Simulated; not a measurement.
# Rh4Fe3Os, r2SCAN: a self-consistent calculation at fixed positions

Program: an electronic-structure code (development build), plane waves with its own PAW datasets. The cell is a crystal's, with a point defect. It was generated, and needn't be a real material.

## Input

Lengths are in Å, energies in eV and positions fractional. Keys for the starting density, mixing and convergence are left out.

```yaml
crystal:
  lattice:
    - [5.983821, -0.082861, 0.087931]
    - [-0.082861, 5.994973, 0.074463]
    - [0.043966, 0.037232, 3.125269]
  atoms:
    - { symbol: Rh, position: [0.237547, 0.25277, 0.448066] }
    - { symbol: Rh, position: [0.277142, 0.731396, 0.474976] }
    - { symbol: Rh, position: [0.753033, 0.257378, 0.484572] }
    - { symbol: Rh, position: [0.742819, 0.776294, 0.522353] }
    - { symbol: Fe, position: [0.021432, 0.037443, 0.98969] }
    - { symbol: Fe, position: [0.037356, 0.481233, 0.011201] }
    - { symbol: Fe, position: [0.477574, 0.999566, 0.996131] }
    - { symbol: Os, position: [0.434514, 0.500705, 0.985368] }
kpoints:
  mp_grid: { grid: [3, 3, 6], shift: [0.0, 0.5, 0.5] }
magnetization:
  spin_polarized: false
scf:
  occupations: { method: fermi_dirac, width: 0.0311 }
  lower_state_search: "off"
hamiltonian:
  pseudopotentials: { kind: paw }
  xc: r2scan
basis:
  ecutwfc: 500
```

## Result

- Free energy: -50508.0621 eV per cell, -6313.5078 eV per atom (its zero depends on the PAW datasets)
- Energy extrapolated to zero smearing: -50508.0305 eV per cell
- Valence electrons: 132
- k-points at the start of the run: 27
- Spin: not polarised

Electrons near each atom are the smooth valence density's integral over a sphere (radii in Å: Rh 1.40, Fe 1.40, Os 1.40). The spheres may overlap, only waves up to 11 Å⁻¹ are summed, and the values aren't ionic charges.

| Atom | Electrons |
|---|---|
| Rh 1 | 16.89 |
| Rh 2 | 16.82 |
| Rh 3 | 16.20 |
| Rh 4 | 16.10 |
| Fe 5 | 15.78 |
| Fe 6 | 16.08 |
| Fe 7 | 15.76 |
| Os 8 | 15.35 |

Long-wave Fourier components of the smooth valence density, as its integral over the cell times exp(-iG·r), in electrons:

| h k l | d, Å | Re | Im |
|---|---|---|---|
| 0 1 0 | 5.992 | 0.34 | -5.30 |
| 1 0 0 | 5.980 | -0.12 | -12.6 |
| 1 -1 0 | 4.294 | -1.45 | 16.5 |
| 1 1 0 | 4.174 | -3.16 | -1.29 |
| 0 0 1 | 3.124 | 1.13 | -3.74 |
| 0 2 0 | 2.996 | -0.05 | -0.18 |
| 2 0 0 | 2.990 | -3.67 | 2.95 |
| 1 0 1 | 2.803 | -0.78 | -10.7 |
| 0 1 1 | 2.799 | -1.44 | -2.49 |
| 0 1 -1 | 2.742 | 6.47 | -5.37 |
| 1 0 -1 | 2.736 | 9.05 | -8.40 |
| 1 -2 0 | 2.709 | 8.74 | -6.32 |
| 2 -1 0 | 2.706 | 10.3 | 1.43 |
| 1 2 0 | 2.649 | -3.18 | -10.3 |

This state isn't known to be the ground state.
